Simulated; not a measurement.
# Sn3Lu, PBE: a self-consistent calculation at fixed positions

Program: an electronic-structure code (development build), plane waves with its own PAW datasets. The cell is a known structure type with other elements put in, then strained and with its atoms displaced. It was generated, and needn't be a real material.

## Input

Lengths are in Å, energies in eV and positions fractional. Keys for the starting density, mixing and convergence are left out.

```yaml
crystal:
  lattice:
    - [4.387122, -0.022884, 0.020665]
    - [-0.022884, 4.564066, 0.031733]
    - [0.020665, 0.031733, 4.594189]
  atoms:
    - { symbol: Sn, position: [0.996092, 0.469971, 0.547882] }
    - { symbol: Sn, position: [0.451295, 0.990688, 0.516817] }
    - { symbol: Sn, position: [0.499441, 0.54912, 0.018202] }
    - { symbol: Lu, position: [0.042425, 0.990074, 0.030908] }
kpoints:
  mp_grid: { grid: [4, 4, 4], shift: [0.0, 0.5, 0.0] }
magnetization:
  spin_polarized: false
scf:
  occupations: { method: fermi_dirac }
  lower_state_search: "off"
hamiltonian:
  pseudopotentials: { kind: paw }
  xc: pbe
basis:
  ecutwfc: 420
```

## Result

- Free energy: -32805.4163 eV per cell, -8201.3541 eV per atom (its zero depends on the PAW datasets)
- Energy extrapolated to zero smearing: -32805.3809 eV per cell
- Valence electrons: 67
- k-points at the start of the run: 32
- Spin: not polarised

Electrons near each atom are the smooth valence density's integral over a sphere (radii in Å: Sn 1.40, Lu 1.40). The spheres may overlap, only waves up to 11 Å⁻¹ are summed, and the values aren't ionic charges.

| Atom | Electrons |
|---|---|
| Sn 1 | 12.33 |
| Sn 2 | 12.39 |
| Sn 3 | 12.37 |
| Lu 4 | 23.00 |

Long-wave Fourier components of the smooth valence density, as the integral over the cell of the density times exp(-iG·r), in electrons:

| h k l | d, Å | Re | Im |
|---|---|---|---|
| 0 0 1 | 4.594 | 10.1 | -0.92 |
| 0 1 0 | 4.564 | 10.6 | 3.18 |
| 1 0 0 | 4.387 | 9.67 | -8.39 |
| 0 1 1 | 3.260 | 9.77 | 0.69 |
| 0 1 -1 | 3.215 | 7.82 | 8.85 |
| 1 0 1 | 3.187 | 7.47 | -2.93 |
| 1 -1 0 | 3.179 | 8.10 | -3.87 |
| 1 0 -1 | 3.158 | 8.85 | -1.64 |
| 1 1 0 | 3.146 | 9.07 | -11.0 |
| 1 -1 -1 | 2.618 | 35.9 | 4.28 |
| 1 1 1 | 2.616 | 35.0 | -7.81 |
| 1 -1 1 | 2.611 | 34.0 | -8.62 |
| 1 1 -1 | 2.576 | 34.9 | 5.15 |
| 0 0 2 | 2.297 | 30.3 | -11.6 |

This state isn't known to be the ground state.
